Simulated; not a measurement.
# Si4Tm2, PBE: a self-consistent calculation at fixed positions

Program: an electronic-structure code (development build), plane waves with its own PAW datasets. The cell matches entry 4344491 of the Crystallography Open Database, at 1.033 times its volume per atom.

## Input

Lengths are in Å, energies in eV and positions fractional. Keys for the starting density, mixing and convergence are left out.

```yaml
crystal:
  lattice:
    - [1.90532649, 3.30012657, 0.0]
    - [5.71597948, -3.30012657, 0.0]
    - [0.0, 0.0, 4.11388797]
  atoms:
    - { symbol: Si, position: [0.0, 0.3333, 0.5] }
    - { symbol: Si, position: [0.5, 0.8333, 0.5] }
    - { symbol: Si, position: [0.49995, 0.16665, 0.5] }
    - { symbol: Si, position: [0.99995, 0.66665, 0.5] }
    - { symbol: Tm, position: [0.0, 0.0, 0.0] }
    - { symbol: Tm, position: [0.5, 0.5, 0.0] }
kpoints:
  mp_grid: { grid: [5, 3, 5], shift: [0.5, 0.0, 0.0] }
magnetization:
  spin_polarized: true
scf:
  occupations: { method: gaussian, width: 0.0901 }
hamiltonian:
  pseudopotentials: { kind: paw }
  xc: pbe
basis:
  ecutwfc: 420
```

## Result

- Free energy: -28368.7301 eV per cell, -4728.1217 eV per atom (its zero depends on the PAW datasets)
- Energy extrapolated to zero smearing: -28368.7068 eV per cell
- Valence electrons: 62
- k-points at the start of the run: 38 (the crystal's symmetry wasn't imposed)
- Spin: collinear
- Total spin moment of the cell: about 0.0 μB

Electrons near each atom are the smooth valence density's integral over a sphere (radii in Å: Si 1.40, Tm 1.40). The spheres may overlap, only waves up to 11 Å⁻¹ are summed, and the values aren't ionic charges. The spin moments are the program's own, from other spheres that don't overlap.

| Atom | Electrons | Spin moment, μB |
|---|---|---|
| Si 1 | 3.98 | 0.00 |
| Si 2 | 3.98 | 0.00 |
| Si 3 | 3.98 | 0.00 |
| Si 4 | 3.98 | 0.00 |
| Tm 5 | 21.00 | -1.21 |
| Tm 6 | 21.00 | 1.21 |

Long-wave Fourier components of the smooth valence density, as its integral over the cell times exp(-iG·r), in electrons:

| h k l | d, Å | Re | Im |
|---|---|---|---|
| 0 0 1 | 4.114 | 28.5 | 0.00 |
| 1 -1 0 | 3.300 | 30.4 | 0.00 |
| 0 2 0 | 3.300 | 30.4 | 0.00 |
| 1 1 0 | 3.300 | 30.4 | 0.00 |
| 1 -1 1 | 2.574 | 29.8 | 0.00 |
| 1 -1 -1 | 2.574 | 29.8 | 0.00 |
| 0 2 1 | 2.574 | 29.8 | 0.00 |
| 0 2 -1 | 2.574 | 29.8 | 0.00 |
| 1 1 1 | 2.574 | 29.8 | 0.00 |
| 1 1 -1 | 2.574 | 29.8 | 0.00 |
| 0 0 2 | 2.057 | 24.1 | 0.00 |
| 1 -3 0 | 1.905 | 21.8 | 0.00 |
| 2 0 0 | 1.905 | 21.8 | 0.00 |
| 1 3 0 | 1.905 | 21.8 | 0.00 |

This state isn't known to be the ground state. An open f shell has many self-consistent states, and a run often ends in a higher one.
